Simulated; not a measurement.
# LiGaO4Si, r2SCAN: a self-consistent calculation at fixed positions

Program: an electronic-structure code (development build), plane waves with its own PAW datasets. The cell is a known structure type with other elements put in, at an estimated volume. It was generated, and needn't be a real material.

## Input

Lengths are in Å, energies in eV and positions fractional. Keys for the starting density, mixing and convergence are left out.

```yaml
crystal:
  lattice:
    - [0.0, 4.665695, 0.0]
    - [4.665695, 0.0, 0.0]
    - [2.332848, 2.332848, -3.610928]
  atoms:
    - { symbol: Li, position: [0.5, 0.5, 0.0] }
    - { symbol: Ga, position: [0.75, 0.25, 0.5] }
    - { symbol: O, position: [0.283, 0.3984, 0.743] }
    - { symbol: O, position: [0.6016, 0.026, 0.257] }
    - { symbol: O, position: [0.974, 0.8586, 0.743] }
    - { symbol: O, position: [0.1414, 0.717, 0.257] }
    - { symbol: Si, position: [0.0, 0.0, 0.0] }
kpoints:
  mp_grid: { grid: [5, 5, 5], shift: [0.0, 0.0, 0.0] }
magnetization:
  spin_polarized: false
scf:
  occupations: { method: fermi_dirac }
  lower_state_search: "off"
hamiltonian:
  pseudopotentials: { kind: paw }
  xc: r2scan
basis:
  ecutwfc: 500
```

## Result

- Free energy: -6910.6853 eV per cell, -987.2408 eV per atom (its zero depends on the PAW datasets)
- Energy extrapolated to zero smearing: -6910.6852 eV per cell
- Valence electrons: 44
- k-points at the start of the run: 21
- Spin: not polarised

Electrons near each atom are the smooth valence density's integral over a sphere (radii in Å: Li 1.40, Ga 1.40, O 0.95, Si 1.40). The spheres may overlap, only waves up to 11 Å⁻¹ are summed, and the values aren't ionic charges.

| Atom | Electrons |
|---|---|
| Li 1 | 2.91 |
| Ga 2 | 11.68 |
| O 3 | 5.66 |
| O 4 | 5.66 |
| O 5 | 5.66 |
| O 6 | 5.66 |
| Si 7 | 5.91 |

Long-wave Fourier components of the smooth valence density, as the integral over the cell of the density times exp(-iG·r), in electrons:

| h k l | d, Å | Re | Im |
|---|---|---|---|
| 0 1 0 | 3.919 | 2.66 | -4.89 |
| 0 1 1 | 3.919 | 2.66 | 4.89 |
| 1 0 0 | 3.919 | 2.66 | 4.89 |
| 1 0 1 | 3.919 | 2.66 | -4.89 |
| 0 0 1 | 3.611 | -7.16 | 0.00 |
| 1 1 1 | 3.299 | -7.58 | 0.00 |
| 1 -1 0 | 3.299 | -7.58 | 0.00 |
| 1 1 2 | 2.436 | 10.1 | -12.6 |
| 1 1 0 | 2.436 | 10.1 | 12.6 |
| 1 -1 1 | 2.436 | 10.1 | 12.6 |
| 1 -1 -1 | 2.436 | 10.1 | -12.6 |
| 0 2 1 | 2.333 | -0.06 | 0.00 |
| 2 0 1 | 2.333 | -0.06 | 0.00 |
| 0 1 2 | 2.139 | -3.60 | -10.3 |

This state isn't known to be the ground state.
